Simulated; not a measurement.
# Tl3, r2SCAN: a self-consistent calculation at fixed positions

Program: an electronic-structure code (development build), plane waves with its own PAW datasets. The cell is a crystal's, with a point defect. It was generated, and needn't be a real material.

## Input

Lengths are in Å, energies in eV and positions fractional. Keys for the starting density, mixing and convergence are left out.

```yaml
crystal:
  lattice:
    - [4.49502, -0.004468, 0.046304]
    - [-0.004468, 4.799078, 0.027348]
    - [0.046304, 0.027348, 4.647668]
  atoms:
    - { symbol: Tl, position: [0.99507, 0.509306, 0.427615] }
    - { symbol: Tl, position: [0.535154, 0.970824, 0.405389] }
    - { symbol: Tl, position: [0.444044, 0.570316, 0.063297] }
kpoints:
  mp_grid: { grid: [4, 4, 4], shift: [0.5, 0.0, 0.0] }
magnetization:
  spin_polarized: false
scf:
  occupations: { method: fermi_dirac, width: 0.0214 }
  lower_state_search: "off"
hamiltonian:
  pseudopotentials: { kind: paw }
  xc: r2scan
basis:
  ecutwfc: 500
```

## Result

- Free energy: -34373.6212 eV per cell, -11457.8737 eV per atom (its zero depends on the PAW datasets)
- Energy extrapolated to zero smearing: -34373.6189 eV per cell
- Valence electrons: 39
- k-points at the start of the run: 32
- Spin: not polarised

Electrons near each atom are the smooth valence density's integral over a sphere (radii in Å: Tl 1.40). The spheres may overlap, only waves up to 11 Å⁻¹ are summed, and the values aren't ionic charges.

| Atom | Electrons |
|---|---|
| Tl 1 | 11.37 |
| Tl 2 | 11.37 |
| Tl 3 | 11.46 |

Long-wave Fourier components of the smooth valence density, as its integral over the cell times exp(-iG·r), in electrons:

| h k l | d, Å | Re | Im |
|---|---|---|---|
| 0 1 0 | 4.799 | -9.08 | 6.57 |
| 0 0 1 | 4.647 | -7.83 | -13.4 |
| 1 0 0 | 4.494 | -8.68 | -0.89 |
| 0 1 1 | 3.358 | -3.50 | 3.33 |
| 0 1 -1 | 3.319 | -8.00 | -0.36 |
| 1 -1 0 | 3.284 | -9.15 | 7.68 |
| 1 1 0 | 3.277 | -7.54 | -0.19 |
| 1 0 1 | 3.264 | -7.16 | -0.41 |
| 1 0 -1 | 3.198 | -7.01 | -7.37 |
| 1 1 1 | 2.707 | 16.1 | 2.91 |
| 1 -1 1 | 2.691 | 16.8 | 6.65 |
| 1 -1 -1 | 2.673 | 11.1 | -1.66 |
| 1 1 -1 | 2.650 | 15.8 | -4.51 |
| 0 2 0 | 2.399 | 13.2 | -2.80 |

This state isn't known to be the ground state.
